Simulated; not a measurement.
# Pb2I2F2, B3LYP: a self-consistent calculation at fixed positions

Program: an electronic-structure code (development build), plane waves with its own PAW datasets. The cell is strained, with displaced atoms. It was generated, and needn't be a real material.

## Input

Lengths are in Å, energies in eV and positions fractional. Keys for the starting density, mixing and convergence are left out.

```yaml
crystal:
  lattice:
    - [4.271759, 0.023108, -0.03623]
    - [0.023108, 4.353363, -0.175488]
    - [-0.075241, -0.364443, 9.215975]
  atoms:
    - { symbol: Pb, position: [0.224845, 0.2484, 0.146103] }
    - { symbol: Pb, position: [0.730306, 0.756952, 0.844284] }
    - { symbol: I, position: [0.260251, 0.236977, 0.664499] }
    - { symbol: I, position: [0.765203, 0.756278, 0.334181] }
    - { symbol: F, position: [0.712079, 0.213311, 0.003415] }
    - { symbol: F, position: [0.251497, 0.758828, 0.00705] }
kpoints:
  mp_grid: { grid: [3, 3, 1], shift: [0, 0, 0] }
magnetization:
  spin_polarized: false
scf:
  occupations: { method: fermi_dirac, width: 0.0895 }
hamiltonian:
  pseudopotentials: { kind: paw }
  xc: b3lyp
basis:
  ecutwfc: 420
```

## Result

The hybrid ran on the mesh above. Its free energy and density were then corrected to a 4×4×2 mesh, by adding the change that a BLYP run showed between the two meshes.

- Free energy: -40525.2432 eV per cell, -6754.2072 eV per atom (its zero depends on the PAW datasets)
- Valence electrons: 76
- k-points at the start of the run: 5
- Spin: not polarised

Electrons near each atom are the smooth valence density's integral over a sphere (radii in Å: Pb 1.40, I 1.40, F 0.96). The spheres may overlap, only waves up to 11 Å⁻¹ are summed, and the values aren't ionic charges.

| Atom | Electrons |
|---|---|
| Pb 1 | 11.72 |
| Pb 2 | 11.71 |
| I 3 | 15.10 |
| I 4 | 15.12 |
| F 5 | 6.72 |
| F 6 | 6.71 |

Long-wave Fourier components of the smooth valence density, as its integral over the cell times exp(-iG·r), in electrons:

| h k l | d, Å | Re | Im |
|---|---|---|---|
| 0 0 1 | 9.193 | 12.3 | -0.11 |
| 0 0 2 | 4.596 | -6.78 | -1.32 |
| 0 1 0 | 4.343 | 3.86 | 0.20 |
| 1 0 0 | 4.271 | -0.81 | -0.15 |
| 0 1 -1 | 4.053 | -5.21 | -0.92 |
| 1 0 -1 | 3.897 | -7.63 | 3.25 |
| 1 0 1 | 3.850 | 4.71 | -4.24 |
| 0 1 1 | 3.811 | 7.56 | 0.40 |
| 0 1 -2 | 3.290 | 35.0 | -0.69 |
| 1 0 -2 | 3.154 | 31.7 | -0.66 |
| 1 0 2 | 3.104 | -34.4 | -1.67 |
| 0 0 3 | 3.064 | 17.1 | -2.19 |
| 1 1 0 | 3.060 | -24.9 | 1.51 |
| 0 1 2 | 3.038 | -31.0 | -1.13 |

This state isn't known to be the ground state.
